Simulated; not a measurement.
# Li2SnAu, PBE: a self-consistent calculation at fixed positions

Program: an electronic-structure code (development build), plane waves with its own PAW datasets. The cell is a known structure type with other elements put in, then strained and with its atoms displaced. It was generated, and needn't be a real material.

## Input

Lengths are in Å, energies in eV and positions fractional. Keys for the starting density, mixing and convergence are left out.

```yaml
crystal:
  lattice:
    - [-0.001001, 3.333847, 3.33341]
    - [3.339072, -0.004655, 3.337063]
    - [3.335754, 3.334182, -0.001337]
  atoms:
    - { symbol: Li, position: [0.466653, 0.450406, 0.550101] }
    - { symbol: Sn, position: [0.081333, 0.962369, 0.05043] }
    - { symbol: Au, position: [0.787638, 0.801255, 0.649841] }
    - { symbol: Li, position: [0.246476, 0.267823, 0.224319] }
kpoints:
  mp_grid: { grid: [5, 5, 5], shift: [0.0, 0.0, 0.0] }
magnetization:
  spin_polarized: false
scf:
  occupations: { method: fermi_dirac }
  lower_state_search: "off"
hamiltonian:
  pseudopotentials: { kind: paw }
  xc: pbe
basis:
  ecutwfc: 420
```

## Result

- Free energy: -19583.6582 eV per cell, -4895.9145 eV per atom (its zero depends on the PAW datasets)
- Energy extrapolated to zero smearing: -19583.6366 eV per cell
- Valence electrons: 39
- k-points at the start of the run: 63
- Spin: not polarised

Electrons near each atom are the smooth valence density's integral over a sphere (radii in Å: Li 1.40, Sn 1.40, Au 1.40). The spheres may overlap, only waves up to 11 Å⁻¹ are summed, and the values aren't ionic charges.

| Atom | Electrons |
|---|---|
| Li 1 | 2.76 |
| Sn 2 | 12.48 |
| Au 3 | 18.00 |
| Li 4 | 2.74 |

Long-wave Fourier components of the smooth valence density, as the integral over the cell of the density times exp(-iG·r), in electrons:

| h k l | d, Å | Re | Im |
|---|---|---|---|
| 0 1 0 | 3.857 | 11.8 | 12.9 |
| 0 0 1 | 3.852 | -0.62 | 6.90 |
| 1 0 0 | 3.852 | 9.87 | 6.30 |
| 1 1 1 | 3.850 | 6.89 | -17.8 |
| 0 1 1 | 3.338 | -3.30 | -4.70 |
| 1 0 1 | 3.336 | -5.72 | -12.0 |
| 1 1 0 | 3.336 | -2.52 | 5.54 |
| 1 -1 0 | 2.361 | 16.8 | -3.51 |
| 0 1 -1 | 2.361 | 13.4 | -3.49 |
| 1 2 1 | 2.360 | 17.6 | -3.70 |
| 1 0 -1 | 2.359 | 15.0 | -7.49 |
| 1 1 2 | 2.358 | 13.9 | 0.99 |
| 2 1 1 | 2.357 | 14.7 | -6.35 |
| 0 2 1 | 2.014 | 3.78 | -5.24 |

This state isn't known to be the ground state.
